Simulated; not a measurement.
# O8Sr4Pr2, a composed functional: a self-consistent calculation at fixed positions

Program: an electronic-structure code (development build), plane waves with its own PAW datasets. The cell is strained, with displaced atoms. It was generated, and needn't be a real material.

## Input

Lengths are in Å, energies in eV and positions fractional. Keys for the starting density, mixing and convergence are left out.

```yaml
crystal:
  lattice:
    - [6.151042, 0.012451, -0.023877]
    - [0.020903, 10.351905, 0.032951]
    - [-0.013996, 0.011505, 3.579652]
  atoms:
    - { symbol: O, position: [0.356517, 0.302337, 0.007564] }
    - { symbol: O, position: [0.641651, 0.690071, 0.992926] }
    - { symbol: O, position: [0.859465, 0.187811, 0.008081] }
    - { symbol: O, position: [0.144735, 0.805958, 0.006882] }
    - { symbol: Sr, position: [0.057426, 0.315588, 0.517166] }
    - { symbol: Sr, position: [0.928414, 0.68325, 0.500541] }
    - { symbol: Sr, position: [0.563042, 0.178128, 0.479796] }
    - { symbol: Sr, position: [0.438948, 0.828615, 0.505669] }
    - { symbol: Pr, position: [0.007904, 0.009231, 0.002762] }
    - { symbol: Pr, position: [0.492165, 0.507257, 0.009014] }
    - { symbol: O, position: [0.234242, 0.053332, 0.515438] }
    - { symbol: O, position: [0.766069, 0.948424, 0.501143] }
    - { symbol: O, position: [0.731698, 0.456909, 0.494013] }
    - { symbol: O, position: [0.2723, 0.54935, 0.490346] }
kpoints:
  mp_grid: { grid: [3, 2, 5], shift: [0.5, 0.5, 0.0] }
magnetization:
  spin_polarized: false
scf:
  occupations: { method: fermi_dirac }
  lower_state_search: "off"
hamiltonian:
  pseudopotentials: { kind: paw }
  xc: { exchange: { rpbe: 0.43, slater: 0.57 }, correlation: lda }
basis:
  ecutwfc: 420
```

## Result

- Free energy: -32301.5968 eV per cell, -2307.2569 eV per atom (its zero depends on the PAW datasets)
- Energy extrapolated to zero smearing: -32301.3140 eV per cell
- Valence electrons: 114
- k-points at the start of the run: 15
- Spin: not polarised

Electrons near each atom are the smooth valence density's integral over a sphere (radii in Å: O 0.95, Sr 1.40, Pr 1.40). The spheres may overlap, only waves up to 11 Å⁻¹ are summed, and the values aren't ionic charges.

| Atom | Electrons |
|---|---|
| O 1 | 5.64 |
| O 2 | 5.69 |
| O 3 | 5.72 |
| O 4 | 5.64 |
| Sr 5 | 8.13 |
| Sr 6 | 8.13 |
| Sr 7 | 8.16 |
| Sr 8 | 8.15 |
| Pr 9 | 10.70 |
| Pr 10 | 10.67 |
| O 11 | 5.66 |
| O 12 | 5.62 |
| O 13 | 5.62 |
| O 14 | 5.64 |

Long-wave Fourier components of the smooth valence density, as its integral over the cell times exp(-iG·r), in electrons:

| h k l | d, Å | Re | Im |
|---|---|---|---|
| 0 1 0 | 10.352 | 0.99 | -0.18 |
| 1 0 0 | 6.151 | -0.44 | -0.40 |
| 1 1 0 | 5.297 | 13.9 | -1.65 |
| 1 -1 0 | 5.278 | 15.6 | 0.74 |
| 0 2 0 | 5.176 | 1.55 | -2.79 |
| 1 2 0 | 3.968 | 4.97 | -0.60 |
| 1 -2 0 | 3.952 | -7.09 | -0.05 |
| 0 0 1 | 3.579 | -8.70 | -0.87 |
| 0 3 0 | 3.451 | -1.64 | 0.93 |
| 0 1 1 | 3.390 | -0.78 | 0.42 |
| 0 1 -1 | 3.376 | 0.27 | -0.78 |
| 1 0 -1 | 3.104 | -0.13 | -2.18 |
| 1 0 1 | 3.083 | 0.78 | -0.23 |
| 2 0 0 | 3.075 | 2.63 | 0.77 |

This state isn't known to be the ground state.
